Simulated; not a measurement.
# N2COH4, a composed functional: a self-consistent calculation at fixed positions

Program: an electronic-structure code (development build), plane waves with its own PAW datasets. The system is an isolated atom, molecule or cluster in a periodic box.

## Input

Lengths are in Å, energies in eV and positions fractional. Keys for the starting density, mixing and convergence are left out.

```yaml
crystal:
  lattice:
    - [9.545111, 0.0, 0.0]
    - [0.0, 10.782569, 0.0]
    - [0.0, 0.0, 10.274667]
  atoms:
    - { symbol: "N", position: [0.489751247, 0.606675085, 0.552404439] }
    - { symbol: C, position: [0.490292785, 0.508901506, 0.449173691] }
    - { symbol: "N", position: [0.606171117, 0.436818835, 0.470722509] }
    - { symbol: O, position: [0.608615686, 0.346467222, 0.560500131] }
    - { symbol: H, position: [0.575053238, 0.653532778, 0.551793395] }
    - { symbol: H, position: [0.476975277, 0.568323131, 0.636406067] }
    - { symbol: H, position: [0.503504636, 0.556027149, 0.363593933] }
    - { symbol: H, position: [0.391384314, 0.456253106, 0.452642345] }
kpoints:
  mp_grid: { grid: [1, 1, 1], shift: [0.0, 0.0, 0.0] }
magnetization:
  spin_polarized: false
scf:
  occupations: { method: gaussian, width: 0.1627 }
  lower_state_search: "off"
hamiltonian:
  pseudopotentials: { kind: paw }
  xc: { exchange: r2scan, correlation: pbe }
basis:
  ecutwfc: 500
```

## Result

- Free energy: -1650.3090 eV per cell, -206.2886 eV per atom (its zero depends on the PAW datasets)
- Energy extrapolated to zero smearing: -1650.3090 eV per cell
- Valence electrons: 24
- k-points at the start of the run: 1
- Spin: not polarised

Electrons near each atom are the smooth valence density's integral over a sphere (radii in Å: N 1.02, C 1.06, O 0.95, H 0.66). The spheres may overlap, only waves up to 11 Å⁻¹ are summed, and the values aren't ionic charges.

| Atom | Electrons |
|---|---|
| N 1 | 5.55 |
| C 2 | 5.02 |
| N 3 | 5.35 |
| O 4 | 5.69 |
| H 5 | 1.09 |
| H 6 | 1.08 |
| H 7 | 0.99 |
| H 8 | 0.87 |

Long-wave Fourier components of the smooth valence density, as its integral over the cell times exp(-iG·r), in electrons:

| h k l | d, Å | Re | Im |
|---|---|---|---|
| 0 1 0 | 10.783 | -18.6 | -2.37 |
| 0 0 1 | 10.275 | -21.5 | 1.72 |
| 1 0 0 | 9.545 | -20.2 | 5.88 |
| 0 1 1 | 7.438 | 16.8 | 1.99 |
| 0 1 -1 | 7.438 | 16.3 | 2.65 |
| 1 1 0 | 7.147 | 19.8 | -3.05 |
| 1 -1 0 | 7.147 | 11.7 | -4.73 |
| 1 0 1 | 6.993 | 17.1 | -6.84 |
| 1 0 -1 | 6.993 | 18.9 | -4.00 |
| 1 1 1 | 5.867 | -17.3 | 3.93 |
| 1 1 -1 | 5.867 | -18.1 | 1.46 |
| 1 -1 1 | 5.867 | -10.0 | 3.88 |
| 1 -1 -1 | 5.867 | -10.7 | 5.18 |
| 0 2 0 | 5.391 | 6.95 | 2.05 |

This state isn't known to be the ground state.
